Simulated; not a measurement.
# RhV, PBE: a self-consistent calculation at fixed positions

Program: an electronic-structure code (development build), plane waves with its own PAW datasets. The cell is a known structure type with other elements put in, at an estimated volume. It was generated, and needn't be a real material.

## Input

Lengths are in Å, energies in eV and positions fractional. Keys for the starting density, mixing and convergence are left out.

```yaml
crystal:
  lattice:
    - [2.811925, 0.0, 0.0]
    - [0.0, 2.811925, 0.0]
    - [0.0, 0.0, 3.312785]
  atoms:
    - { symbol: Rh, position: [0.0, 0.0, 0.0] }
    - { symbol: V, position: [0.5, 0.5, 0.5] }
kpoints:
  mp_grid: { grid: [6, 6, 5], shift: [0.0, 0.0, 0.0] }
magnetization:
  spin_polarized: false
scf:
  occupations: { method: cold, width: 0.0557 }
  lower_state_search: "off"
hamiltonian:
  pseudopotentials: { kind: paw }
  xc: pbe
basis:
  ecutwfc: 420
```

## Result

- Free energy: -9315.8139 eV per cell, -4657.9069 eV per atom (its zero depends on the PAW datasets)
- Energy extrapolated to zero smearing: -9315.8136 eV per cell
- Valence electrons: 30
- k-points at the start of the run: 30
- Spin: not polarised

Electrons near each atom are the smooth valence density's integral over a sphere (radii in Å: Rh 1.40, V 1.40). The spheres may overlap, only waves up to 11 Å⁻¹ are summed, and the values aren't ionic charges.

| Atom | Electrons |
|---|---|
| Rh 1 | 16.61 |
| V 2 | 12.57 |

Long-wave Fourier components of the smooth valence density, as its integral over the cell times exp(-iG·r), in electrons:

| h k l | d, Å | Re | Im |
|---|---|---|---|
| 0 0 1 | 3.313 | 2.60 | 0.00 |
| 0 1 0 | 2.812 | 2.18 | 0.00 |
| 1 0 0 | 2.812 | 2.18 | 0.00 |
| 0 1 1 | 2.144 | 13.4 | 0.00 |
| 0 1 -1 | 2.144 | 13.4 | 0.00 |
| 1 0 1 | 2.144 | 13.4 | 0.00 |
| 1 0 -1 | 2.144 | 13.4 | 0.00 |
| 1 1 0 | 1.988 | 12.2 | 0.00 |
| 1 -1 0 | 1.988 | 12.2 | 0.00 |
| 1 1 1 | 1.705 | 0.41 | 0.00 |
| 1 1 -1 | 1.705 | 0.41 | 0.00 |
| 1 -1 1 | 1.705 | 0.41 | 0.00 |
| 1 -1 -1 | 1.705 | 0.41 | 0.00 |
| 0 0 2 | 1.656 | 9.09 | 0.00 |

This state isn't known to be the ground state.
